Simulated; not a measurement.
# Ti2Si2Ho2, r2SCAN: a self-consistent calculation at fixed positions

Program: an electronic-structure code (development build), plane waves with its own PAW datasets. The cell is a known structure type with other elements put in, at an estimated volume. It was generated, and needn't be a real material.

## Input

Lengths are in Å, energies in eV and positions fractional. Keys for the starting density, mixing and convergence are left out.

```yaml
crystal:
  lattice:
    - [3.934596, 0.0, 0.0]
    - [0.0, 3.934596, 0.0]
    - [0.0, 0.0, 7.405333]
  atoms:
    - { symbol: Ti, position: [0.75, 0.25, 0.0] }
    - { symbol: Ti, position: [0.25, 0.75, 0.0] }
    - { symbol: Si, position: [0.25, 0.25, 0.2324] }
    - { symbol: Si, position: [0.75, 0.75, 0.7676] }
    - { symbol: Ho, position: [0.25, 0.25, 0.6519] }
    - { symbol: Ho, position: [0.75, 0.75, 0.3481] }
kpoints:
  mp_grid: { grid: [5, 5, 3], shift: [0.0, 0.0, 0.0] }
magnetization:
  spin_polarized: false
scf:
  occupations: { method: fermi_dirac }
  lower_state_search: standard
hamiltonian:
  pseudopotentials: { kind: paw }
  xc: r2scan
basis:
  ecutwfc: 500
```

## Result

- Free energy: -28946.3561 eV per cell, -4824.3927 eV per atom (its zero depends on the PAW datasets)
- Energy extrapolated to zero smearing: -28945.9345 eV per cell
- Valence electrons: 74
- k-points at the start of the run: 38 (the crystal's symmetry wasn't imposed)
- Spin: not polarised

Electrons near each atom are the smooth valence density's integral over a sphere (radii in Å: Ti 1.40, Si 1.40, Ho 1.40). The spheres may overlap, only waves up to 11 Å⁻¹ are summed, and the values aren't ionic charges.

| Atom | Electrons |
|---|---|
| Ti 1 | 11.07 |
| Ti 2 | 11.07 |
| Si 3 | 3.63 |
| Si 4 | 3.63 |
| Ho 5 | 18.98 |
| Ho 6 | 18.98 |

Long-wave Fourier components of the smooth valence density, as its integral over the cell times exp(-iG·r), in electrons:

| h k l | d, Å | Re | Im |
|---|---|---|---|
| 0 0 1 | 7.405 | 0.42 | 0.00 |
| 0 0 2 | 3.703 | 3.00 | 0.00 |
| 0 1 1 | 3.475 | 21.0 | 0.00 |
| 0 1 -1 | 3.475 | -21.0 | 0.00 |
| 1 0 1 | 3.475 | 21.0 | 0.00 |
| 1 0 -1 | 3.475 | -21.0 | 0.00 |
| 1 1 0 | 2.782 | -13.9 | 0.00 |
| 1 -1 0 | 2.782 | 13.9 | 0.00 |
| 0 1 2 | 2.696 | -23.9 | 0.00 |
| 0 1 -2 | 2.696 | 23.9 | 0.00 |
| 1 0 2 | 2.696 | -23.9 | 0.00 |
| 1 0 -2 | 2.696 | 23.9 | 0.00 |
| 1 1 1 | 2.604 | 26.8 | 0.00 |
| 1 1 -1 | 2.604 | 26.8 | 0.00 |

This state isn't known to be the ground state.
